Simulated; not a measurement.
# Ag4Cs2Pd3, r2SCAN: a self-consistent calculation at fixed positions

Program: an electronic-structure code (development build), plane waves with its own PAW datasets. The cell is a known structure type with other elements put in, at an estimated volume. It was generated, and needn't be a real material.

## Input

Lengths are in Å, energies in eV and positions fractional. Keys for the starting density, mixing and convergence are left out.

```yaml
crystal:
  lattice:
    - [3.12005284, 0.0, 5.27993133]
    - [3.12129694, -6.97379831, 0.0]
    - [3.12254004, 0.0, -5.27993133]
  atoms:
    - { symbol: Ag, position: [0.557, 0.214, 0.22] }
    - { symbol: Ag, position: [0.229, 0.214, 0.566] }
    - { symbol: Ag, position: [0.443, 0.786, 0.78] }
    - { symbol: Ag, position: [0.771, 0.786, 0.434] }
    - { symbol: Cs, position: [0.163, 0.674, 0.163] }
    - { symbol: Cs, position: [0.837, 0.326, 0.837] }
    - { symbol: Pd, position: [0.5, 0.0, 0.5] }
    - { symbol: Pd, position: [0.0, 0.0, 0.5] }
    - { symbol: Pd, position: [0.5, 0.0, 0.0] }
kpoints:
  mp_grid: { grid: [4, 3, 4], shift: [0.5, 0.5, 0.5] }
magnetization:
  spin_polarized: false
scf:
  occupations: { method: fermi_dirac }
  lower_state_search: "off"
hamiltonian:
  pseudopotentials: { kind: paw }
  xc: r2scan
basis:
  ecutwfc: 500
```

## Result

- Free energy: -62736.5766 eV per cell, -6970.7307 eV per atom (its zero depends on the PAW datasets)
- Energy extrapolated to zero smearing: -62736.5313 eV per cell
- Valence electrons: 148
- k-points at the start of the run: 24
- Spin: not polarised

Electrons near each atom are the smooth valence density's integral over a sphere (radii in Å: Ag 1.40, Cs 1.40, Pd 1.40). The spheres may overlap, only waves up to 11 Å⁻¹ are summed, and the values aren't ionic charges.

| Atom | Electrons |
|---|---|
| Ag 1 | 18.56 |
| Ag 2 | 18.56 |
| Ag 3 | 18.56 |
| Ag 4 | 18.56 |
| Cs 5 | 6.69 |
| Cs 6 | 6.69 |
| Pd 7 | 17.88 |
| Pd 8 | 17.81 |
| Pd 9 | 17.93 |

Long-wave Fourier components of the smooth valence density, as its integral over the cell times exp(-iG·r), in electrons:

| h k l | d, Å | Re | Im |
|---|---|---|---|
| 0 1 0 | 6.974 | 58.9 | 0.00 |
| 1 0 -1 | 5.280 | -37.8 | 0.00 |
| 0 1 1 | 5.015 | -32.9 | 0.00 |
| 0 0 1 | 5.015 | -32.9 | 0.00 |
| 1 0 0 | 5.014 | -35.4 | 0.00 |
| 1 1 0 | 5.014 | -35.4 | 0.00 |
| 1 1 -1 | 4.210 | -25.9 | 0.00 |
| 1 -1 -1 | 4.210 | -25.9 | 0.00 |
| 0 2 1 | 3.516 | -9.62 | 0.00 |
| 0 1 -1 | 3.516 | -9.63 | 0.00 |
| 1 2 0 | 3.516 | -8.42 | 0.00 |
| 1 -1 0 | 3.516 | -8.42 | 0.00 |
| 0 2 0 | 3.487 | -15.7 | 0.00 |
| 1 1 1 | 3.121 | 46.2 | 0.00 |

This state isn't known to be the ground state.
